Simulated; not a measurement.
# Ba2C, a composed functional: a self-consistent calculation at fixed positions

Program: an electronic-structure code (development build), plane waves with its own PAW datasets. The cell is a known structure type with other elements put in, at an estimated volume. It was generated, and needn't be a real material.

## Input

Lengths are in Å, energies in eV and positions fractional. Keys for the starting density, mixing and convergence are left out.

```yaml
crystal:
  lattice:
    - [2.012757, 3.486191, 0.0]
    - [-2.012757, 3.486191, 0.0]
    - [0.0, -2.324127, 7.468533]
  atoms:
    - { symbol: Ba, position: [0.26647, 0.26647, 0.79941] }
    - { symbol: Ba, position: [0.73353, 0.73353, 0.20059] }
    - { symbol: C, position: [0.0, 0.0, 0.0] }
kpoints:
  mp_grid: { grid: [3, 3, 2], shift: [0, 0, 0] }
magnetization:
  spin_polarized: false
scf:
  occupations: { method: fermi_dirac, width: 0.077 }
hamiltonian:
  pseudopotentials: { kind: paw }
  xc:
    exchange: hjs_pbesol
    correlation: pbesol
    exx: { coeff: 0.278, omega: 0.151 }
basis:
  ecutwfc: 420
```

## Result

The hybrid ran on the mesh above. Its free energy and density were then corrected to a 5×5×3 mesh, by adding the change that a PBEsol run showed between the two meshes.

- Free energy: -12033.8277 eV per cell, -4011.2759 eV per atom (its zero depends on the PAW datasets)
- Valence electrons: 24
- k-points at the start of the run: 8
- Spin: not polarised

Electrons near each atom are the smooth valence density's integral over a sphere (radii in Å: Ba 1.40, C 1.06). The spheres may overlap, only waves up to 11 Å⁻¹ are summed, and the values aren't ionic charges.

| Atom | Electrons |
|---|---|
| Ba 1 | 7.45 |
| Ba 2 | 7.45 |
| C 3 | 3.49 |

Long-wave Fourier components of the smooth valence density, as its integral over the cell times exp(-iG·r), in electrons:

| h k l | d, Å | Re | Im |
|---|---|---|---|
| 0 0 1 | 7.468 | 9.03 | 0.00 |
| 0 0 2 | 3.734 | -4.75 | 0.00 |
| 1 1 -1 | 3.445 | 2.04 | 0.00 |
| 0 1 0 | 3.445 | 2.04 | 0.00 |
| 1 0 0 | 3.445 | 2.04 | 0.00 |
| 1 1 0 | 3.329 | -5.27 | 0.00 |
| 0 1 -1 | 3.329 | -5.27 | 0.00 |
| 1 0 -1 | 3.329 | -5.27 | 0.00 |
| 1 1 -2 | 2.960 | 8.64 | 0.00 |
| 0 1 1 | 2.960 | 8.65 | 0.00 |
| 1 0 1 | 2.960 | 8.65 | 0.00 |
| 1 1 1 | 2.752 | -0.61 | 0.00 |
| 0 1 -2 | 2.752 | -0.62 | 0.00 |
| 1 0 -2 | 2.752 | -0.62 | 0.00 |

This state isn't known to be the ground state.
